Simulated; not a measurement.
# Os2Zr2Ca2, r2SCAN: a self-consistent calculation at fixed positions

Program: an electronic-structure code (development build), plane waves with its own PAW datasets. The cell is a known structure type with other elements put in, at an estimated volume. It was generated, and needn't be a real material.

## Input

Lengths are in Å, energies in eV and positions fractional. Keys for the starting density, mixing and convergence are left out.

```yaml
crystal:
  lattice:
    - [4.3035122, 0.0, 0.0]
    - [0.0, 4.3035122, 0.0]
    - [0.0, 0.0, 7.20483188]
  atoms:
    - { symbol: Os, position: [0.0, 0.0, 0.0] }
    - { symbol: Os, position: [0.5, 0.5, 0.0] }
    - { symbol: Zr, position: [0.0, 0.5, 0.737] }
    - { symbol: Zr, position: [0.5, 0.0, 0.263] }
    - { symbol: Ca, position: [0.0, 0.5, 0.168] }
    - { symbol: Ca, position: [0.5, 0.0, 0.832] }
kpoints:
  mp_grid: { grid: [4, 4, 3], shift: [0.5, 0.5, 0.0] }
magnetization:
  spin_polarized: false
scf:
  occupations: { method: fermi_dirac }
  lower_state_search: "off"
hamiltonian:
  pseudopotentials: { kind: paw }
  xc: r2scan
basis:
  ecutwfc: 500
```

## Result

- Free energy: -34822.5656 eV per cell, -5803.7609 eV per atom (its zero depends on the PAW datasets)
- Energy extrapolated to zero smearing: -34822.5047 eV per cell
- Valence electrons: 76
- k-points at the start of the run: 6
- Spin: not polarised

Electrons near each atom are the smooth valence density's integral over a sphere (radii in Å: Os 1.40, Zr 1.40, Ca 1.40). The spheres may overlap, only waves up to 11 Å⁻¹ are summed, and the values aren't ionic charges.

| Atom | Electrons |
|---|---|
| Os 1 | 15.30 |
| Os 2 | 15.30 |
| Zr 3 | 9.95 |
| Zr 4 | 9.95 |
| Ca 5 | 9.43 |
| Ca 6 | 9.43 |

Long-wave Fourier components of the smooth valence density, as its integral over the cell times exp(-iG·r), in electrons:

| h k l | d, Å | Re | Im |
|---|---|---|---|
| 0 0 1 | 7.205 | 36.0 | 0.00 |
| 0 1 1 | 3.695 | 0.00 | -2.86 |
| 0 1 -1 | 3.695 | 0.00 | 2.86 |
| 1 0 1 | 3.695 | 0.00 | 2.86 |
| 1 0 -1 | 3.695 | 0.00 | -2.86 |
| 0 0 2 | 3.602 | 0.98 | 0.00 |
| 1 1 0 | 3.043 | -4.49 | 0.00 |
| 1 -1 0 | 3.043 | -4.49 | 0.00 |
| 1 1 1 | 2.803 | 12.4 | 0.00 |
| 1 1 -1 | 2.803 | 12.4 | 0.00 |
| 1 -1 1 | 2.803 | 12.4 | 0.00 |
| 1 -1 -1 | 2.803 | 12.4 | 0.00 |
| 0 1 2 | 2.762 | 0.00 | 10.5 |
| 0 1 -2 | 2.762 | 0.00 | -10.5 |

This state isn't known to be the ground state.
